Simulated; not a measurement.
# Ba2Hg2Ge2Sn8, r2SCAN: a self-consistent calculation at fixed positions

Program: an electronic-structure code (development build), plane waves with its own PAW datasets. The cell is a known structure type with other elements put in, then strained and with its atoms displaced. It was generated, and needn't be a real material.

## Input

Lengths are in Å, energies in eV and positions fractional. Keys for the starting density, mixing and convergence are left out.

```yaml
crystal:
  lattice:
    - [-11.202725, -0.124393, -0.032382]
    - [-0.051353, -5.378833, 3.293062]
    - [0.070586, 5.421504, 3.363491]
  atoms:
    - { symbol: Ba, position: [0.010995, 0.980104, 0.990093] }
    - { symbol: Ba, position: [0.486558, 0.985784, 0.001871] }
    - { symbol: Hg, position: [0.739714, 0.611124, 0.253799] }
    - { symbol: Hg, position: [0.254589, 0.28265, 0.601552] }
    - { symbol: Ge, position: [0.751171, 0.278809, 0.70961] }
    - { symbol: Ge, position: [0.260018, 0.694066, 0.277558] }
    - { symbol: Sn, position: [0.41746, 0.957307, 0.479441] }
    - { symbol: Sn, position: [0.597245, 0.448584, 0.923567] }
    - { symbol: Sn, position: [0.073772, 0.900561, 0.459845] }
    - { symbol: Sn, position: [0.904402, 0.464424, 0.926597] }
    - { symbol: Sn, position: [0.758717, 0.878983, 0.686624] }
    - { symbol: Sn, position: [0.251827, 0.678214, 0.89761] }
    - { symbol: Sn, position: [0.752779, 0.176228, 0.301815] }
    - { symbol: Sn, position: [0.254934, 0.328332, 0.183438] }
kpoints:
  mp_grid: { grid: [2, 3, 3], shift: [0.5, 0.0, 0.5] }
magnetization:
  spin_polarized: false
scf:
  occupations: { method: fermi_dirac }
  lower_state_search: "off"
hamiltonian:
  pseudopotentials: { kind: paw }
  xc: r2scan
basis:
  ecutwfc: 500
```

## Result

- Free energy: -96487.4937 eV per cell, -6891.9638 eV per atom (its zero depends on the PAW datasets)
- Energy extrapolated to zero smearing: -96487.3407 eV per cell
- Valence electrons: 200
- k-points at the start of the run: 9
- Spin: not polarised

Electrons near each atom are the smooth valence density's integral over a sphere (radii in Å: Ba 1.40, Hg 1.40, Ge 1.40, Sn 1.40). The spheres may overlap, only waves up to 11 Å⁻¹ are summed, and the values aren't ionic charges.

| Atom | Electrons |
|---|---|
| Ba 1 | 7.49 |
| Ba 2 | 7.47 |
| Hg 3 | 18.96 |
| Hg 4 | 18.91 |
| Ge 5 | 14.00 |
| Ge 6 | 13.89 |
| Sn 7 | 12.44 |
| Sn 8 | 12.66 |
| Sn 9 | 12.28 |
| Sn 10 | 12.55 |
| Sn 11 | 12.39 |
| Sn 12 | 12.60 |
| Sn 13 | 12.30 |
| Sn 14 | 12.62 |

Long-wave Fourier components of the smooth valence density, as its integral over the cell times exp(-iG·r), in electrons:

| h k l | d, Å | Re | Im |
|---|---|---|---|
| 1 0 0 | 11.200 | -1.72 | 1.19 |
| 0 0 1 | 5.699 | -1.62 | -4.60 |
| 0 1 0 | 5.634 | -7.89 | -3.39 |
| 2 0 0 | 5.600 | -70.5 | 4.03 |
| 0 1 -1 | 5.399 | -49.1 | 0.67 |
| 1 0 -1 | 5.114 | 7.95 | 10.0 |
| 1 1 0 | 5.047 | 6.93 | -2.96 |
| 1 0 1 | 5.045 | -7.76 | 12.7 |
| 1 -1 0 | 5.019 | -6.25 | -10.6 |
| 1 1 -1 | 4.906 | 18.6 | -5.61 |
| 1 -1 1 | 4.821 | -14.4 | -3.10 |
| 2 0 -1 | 4.028 | 20.0 | -12.5 |
| 2 1 0 | 3.986 | 33.2 | 14.9 |
| 2 0 1 | 3.962 | 15.5 | 9.12 |

This state isn't known to be the ground state.
